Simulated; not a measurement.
# Ti12O23, r2SCAN: a self-consistent calculation at fixed positions

Program: an electronic-structure code (development build), plane waves with its own PAW datasets. The cell is a crystal's, with a point defect. It was generated, and needn't be a real material.

## Input

Lengths are in Å, energies in eV and positions fractional. Keys for the starting density, mixing and convergence are left out.

```yaml
crystal:
  lattice:
    - [4.58934165, 4.58934165, 0.0]
    - [-4.58934165, 4.58934165, 0.0]
    - [0.0, 0.0, 8.88037609]
  atoms:
    - { symbol: Ti, position: [0.0, 0.01107396, 0.009416633], spin: 0.3333 }
    - { symbol: Ti, position: [0.0, 0.0, 0.333333333] }
    - { symbol: Ti, position: [0.0, 0.01107396, 0.657250034], spin: 0.3333 }
    - { symbol: Ti, position: [0.5, 0.5, 0.0] }
    - { symbol: Ti, position: [0.5, 0.5, 0.333333333] }
    - { symbol: Ti, position: [0.5, 0.5, 0.666666667] }
    - { symbol: Ti, position: [0.5, 0.0, 0.166666667] }
    - { symbol: Ti, position: [0.5, 0.0, 0.5] }
    - { symbol: Ti, position: [0.5, 0.0, 0.833333333] }
    - { symbol: Ti, position: [0.0, 0.5, 0.166666667] }
    - { symbol: Ti, position: [0.0, 0.5, 0.5] }
    - { symbol: Ti, position: [0.0, 0.48301064, 0.833333333], spin: 0.3333 }
    - { symbol: O, position: [0.304, 0.0, 0.0] }
    - { symbol: O, position: [0.304, 0.0, 0.333333333] }
    - { symbol: O, position: [0.304, 0.0, 0.666666667] }
    - { symbol: O, position: [0.804, 0.5, 0.0] }
    - { symbol: O, position: [0.804, 0.5, 0.333333333] }
    - { symbol: O, position: [0.804, 0.5, 0.666666667] }
    - { symbol: O, position: [0.696, 0.0, 0.0] }
    - { symbol: O, position: [0.696, 0.0, 0.333333333] }
    - { symbol: O, position: [0.696, 0.0, 0.666666667] }
    - { symbol: O, position: [0.196, 0.5, 0.0] }
    - { symbol: O, position: [0.196, 0.5, 0.333333333] }
    - { symbol: O, position: [0.196, 0.5, 0.666666667] }
    - { symbol: O, position: [0.5, 0.696, 0.166666667] }
    - { symbol: O, position: [0.5, 0.696, 0.5] }
    - { symbol: O, position: [0.5, 0.696, 0.833333333] }
    - { symbol: O, position: [0.0, 0.196, 0.166666667] }
    - { symbol: O, position: [0.0, 0.196, 0.5] }
    - { symbol: O, position: [0.0, 0.196, 0.833333333] }
    - { symbol: O, position: [0.5, 0.304, 0.166666667] }
    - { symbol: O, position: [0.5, 0.304, 0.5] }
    - { symbol: O, position: [0.5, 0.304, 0.833333333] }
    - { symbol: O, position: [0.0, 0.804, 0.166666667] }
    - { symbol: O, position: [0.0, 0.804, 0.5] }
kpoints:
  mp_grid: { grid: [3, 3, 2], shift: [0.5, 0.5, 0.0] }
magnetization:
  spin_polarized: true
scf:
  occupations: { method: fermi_dirac }
hamiltonian:
  pseudopotentials: { kind: paw }
  xc: r2scan
basis:
  ecutwfc: 500
total_charge: 1
```

## Result

- Free energy: -43194.5752 eV per cell, -1234.1307 eV per atom (its zero depends on the PAW datasets)
- Energy extrapolated to zero smearing: -43194.5299 eV per cell
- Valence electrons: 281
- k-points at the start of the run: 8
- Spin: collinear

Electrons near each atom are the smooth valence density's integral over a sphere (radii in Å: Ti 1.40, O 0.95). The spheres may overlap, only waves up to 11 Å⁻¹ are summed, and the values aren't ionic charges. The spin moments are the program's own, from other spheres that don't overlap.

| Atom | Electrons | Spin moment, μB |
|---|---|---|
| Ti 1 | 11.77 | 0.10 |
| Ti 2 | 11.86 | 0.02 |
| Ti 3 | 11.77 | 0.10 |
| Ti 4 | 11.85 | 0.00 |
| Ti 5 | 11.85 | 0.00 |
| Ti 6 | 11.85 | 0.00 |
| Ti 7 | 11.84 | 0.01 |
| Ti 8 | 11.84 | 0.01 |
| Ti 9 | 11.85 | 0.00 |
| Ti 10 | 11.84 | 0.01 |
| Ti 11 | 11.84 | 0.01 |
| Ti 12 | 11.78 | 0.08 |
| O 13 | 5.79 | 0.00 |
| O 14 | 5.79 | 0.00 |
| O 15 | 5.79 | 0.00 |
| O 16 | 5.79 | 0.00 |
| O 17 | 5.79 | 0.00 |
| O 18 | 5.79 | 0.00 |
| O 19 | 5.79 | 0.00 |
| O 20 | 5.79 | 0.00 |
| O 21 | 5.79 | 0.00 |
| O 22 | 5.79 | 0.00 |
| O 23 | 5.79 | 0.00 |
| O 24 | 5.79 | 0.00 |
| O 25 | 5.79 | 0.00 |
| O 26 | 5.79 | 0.00 |
| O 27 | 5.79 | 0.00 |
| O 28 | 5.82 | 0.01 |
| O 29 | 5.82 | 0.01 |
| O 30 | 5.81 | 0.00 |
| O 31 | 5.79 | 0.00 |
| O 32 | 5.79 | 0.00 |
| O 33 | 5.79 | 0.00 |
| O 34 | 5.79 | 0.00 |
| O 35 | 5.79 | 0.00 |

Long-wave Fourier components of the smooth valence density, as its integral over the cell times exp(-iG·r), in electrons:

| h k l | d, Å | Re | Im |
|---|---|---|---|
| 0 0 1 | 8.880 | -3.52 | -6.10 |
| 0 1 0 | 6.490 | -1.93 | -7.92 |
| 1 0 0 | 6.490 | -5.87 | 0.00 |
| 0 1 1 | 5.240 | 4.59 | -5.93 |
| 0 1 -1 | 5.240 | -7.42 | -1.01 |
| 1 0 1 | 5.240 | -3.29 | -5.70 |
| 1 0 -1 | 5.240 | -3.29 | 5.70 |
| 1 1 0 | 4.589 | -1.79 | -7.34 |
| 1 -1 0 | 4.589 | -1.79 | 7.34 |
| 0 0 2 | 4.440 | 3.58 | -6.20 |
| 1 1 1 | 4.077 | 4.28 | -5.50 |
| 1 1 -1 | 4.077 | -6.90 | -0.95 |
| 1 -1 1 | 4.077 | -6.90 | 0.95 |
| 1 -1 -1 | 4.077 | 4.28 | 5.50 |

This state isn't known to be the ground state.
